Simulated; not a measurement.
# EuAg4Sb2, r2SCAN +U: a self-consistent calculation at fixed positions

Program: an electronic-structure code (development build), plane waves with its own PAW datasets. The cell matches entry 1562971 of the Crystallography Open Database, at 0.996 times its volume per atom.

## Input

Lengths are in Å, energies in eV and positions fractional. Keys for the starting density, mixing and convergence are left out.

```yaml
crystal:
  lattice:
    - [2.35845272, 1.36165085, 8.21748453]
    - [-2.35845272, 1.36165085, 8.21748453]
    - [0.0, -2.7233017, 8.21748453]
  atoms:
    - { symbol: Eu, position: [0.0, 0.0, 0.0] }
    - { symbol: Ag, position: [0.14196, 0.14196, 0.14196] }
    - { symbol: Ag, position: [0.85804, 0.85804, 0.85804] }
    - { symbol: Ag, position: [0.43411, 0.43411, 0.43411] }
    - { symbol: Ag, position: [0.56589, 0.56589, 0.56589] }
    - { symbol: Sb, position: [0.25634, 0.25634, 0.25634] }
    - { symbol: Sb, position: [0.74366, 0.74366, 0.74366] }
kpoints:
  mp_grid: { grid: [5, 5, 5], shift: [0.5, 0.5, 0.5] }
magnetization:
  spin_polarized: false
scf:
  occupations: { method: fermi_dirac }
hamiltonian:
  pseudopotentials: { kind: paw }
  xc: r2scan
  hubbard:
    projectors: all-electron-ortho-atomic
    sites: [{ species: Eu, l: f, u_eff: 6.07 }]
basis:
  ecutwfc: 500
```

## Result

- Free energy: -52187.9660 eV per cell, -7455.4237 eV per atom (its zero depends on the PAW datasets)
- Energy extrapolated to zero smearing: -52187.8991 eV per cell
- Valence electrons: 123
- k-points at the start of the run: 63 (the crystal's symmetry wasn't imposed)
- Spin: not polarised

Electrons near each atom are the smooth valence density's integral over a sphere (radii in Å: Eu 1.40, Ag 1.40, Sb 1.40). The spheres may overlap, only waves up to 11 Å⁻¹ are summed, and the values aren't ionic charges.

| Atom | Electrons |
|---|---|
| Eu 1 | 14.55 |
| Ag 2 | 18.06 |
| Ag 3 | 18.06 |
| Ag 4 | 18.11 |
| Ag 5 | 18.11 |
| Sb 6 | 13.22 |
| Sb 7 | 13.22 |

Eigenvalues of the Hubbard occupation matrices (for one spin):

- Eu 1 4f: 0.00 0.00 0.01 0.12 1.00 1.00 1.00

Long-wave Fourier components of the smooth valence density, as its integral over the cell times exp(-iG·r), in electrons:

| h k l | d, Å | Re | Im |
|---|---|---|---|
| 1 1 1 | 8.217 | -24.8 | 0.00 |
| 2 2 2 | 4.109 | -15.4 | 0.00 |
| 1 0 0 | 4.030 | 2.27 | 0.00 |
| 0 1 0 | 4.030 | 2.27 | 0.00 |
| 0 0 1 | 4.030 | 2.27 | 0.00 |
| 1 0 1 | 3.878 | 3.87 | 0.00 |
| 0 1 1 | 3.878 | 3.87 | 0.00 |
| 1 1 0 | 3.878 | 3.87 | 0.00 |
| 2 1 1 | 3.405 | 2.50 | 0.00 |
| 1 2 1 | 3.405 | 2.49 | 0.00 |
| 1 1 2 | 3.405 | 2.50 | 0.00 |
| 2 1 2 | 3.146 | 12.1 | 0.00 |
| 1 2 2 | 3.146 | 12.2 | 0.00 |
| 2 2 1 | 3.146 | 12.2 | 0.00 |

This state isn't known to be the ground state.
